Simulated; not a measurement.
# Eu2S2, PBE +U: a self-consistent calculation at fixed positions

Program: an electronic-structure code (development build), plane waves with its own PAW datasets. The cell is a known structure type with other elements put in, at an estimated volume. It was generated, and needn't be a real material.

## Input

Lengths are in Å, energies in eV and positions fractional. Keys for the starting density, mixing and convergence are left out.

```yaml
crystal:
  lattice:
    - [6.04822601, 3.02411301, 3.02411301]
    - [3.02411301, 6.04822601, 3.02411301]
    - [3.02411301, 3.02411301, 6.04822601]
  atoms:
    - { symbol: Eu, position: [0.0, 0.0, 0.0], spin: 7.0 }
    - { symbol: Eu, position: [0.5, 0.5, 0.5], spin: 7.0 }
    - { symbol: S, position: [0.25, 0.25, 0.25] }
    - { symbol: S, position: [0.75, 0.75, 0.75] }
kpoints:
  mp_grid: { grid: [5, 5, 5], shift: [0.0, 0.0, 0.0] }
magnetization:
  spin_polarized: true
scf:
  occupations: { method: fermi_dirac, width: 0.0648 }
hamiltonian:
  pseudopotentials: { kind: paw }
  xc: pbe
  hubbard:
    projectors: all-electron-ortho-atomic
    sites: [{ species: Eu, l: f, u_eff: 5.33 }]
basis:
  ecutwfc: 420
```

## Result

- Free energy: -19345.1547 eV per cell, -4836.2887 eV per atom (its zero depends on the PAW datasets)
- Energy extrapolated to zero smearing: -19345.1547 eV per cell
- Valence electrons: 46
- k-points at the start of the run: 19
- Spin: collinear
- Total spin moment of the cell: about 14.0 μB

Electrons near each atom are the smooth valence density's integral over a sphere (radii in Å: Eu 1.40, S 1.32). The spheres may overlap, only waves up to 11 Å⁻¹ are summed, and the values aren't ionic charges. The spin moments are the program's own, from other spheres that don't overlap.

| Atom | Electrons | Spin moment, μB |
|---|---|---|
| Eu 1 | 14.83 | 6.89 |
| Eu 2 | 14.83 | 6.89 |
| S 3 | 5.35 | -0.06 |
| S 4 | 5.35 | -0.06 |

Long-wave Fourier components of the smooth valence density, as its integral over the cell times exp(-iG·r), in electrons:

| h k l | d, Å | Re | Im |
|---|---|---|---|
| 2 2 2 | 3.492 | 15.3 | 0.00 |
| 0 1 1 | 3.492 | 15.3 | 0.00 |
| 1 0 1 | 3.492 | 15.3 | 0.00 |
| 1 1 0 | 3.492 | 15.3 | 0.00 |
| 1 1 2 | 3.024 | 25.3 | 0.00 |
| 1 2 1 | 3.024 | 25.3 | 0.00 |
| 2 1 1 | 3.024 | 25.3 | 0.00 |
| 2 3 3 | 2.138 | 15.5 | 0.00 |
| 3 3 2 | 2.138 | 15.5 | 0.00 |
| 3 2 3 | 2.138 | 15.5 | 0.00 |
| 0 1 -1 | 2.138 | 15.5 | 0.00 |
| 1 0 -1 | 2.138 | 15.5 | 0.00 |
| 1 -1 0 | 2.138 | 15.5 | 0.00 |
| 3 3 4 | 1.824 | 9.57 | 0.00 |

This state isn't known to be the ground state.
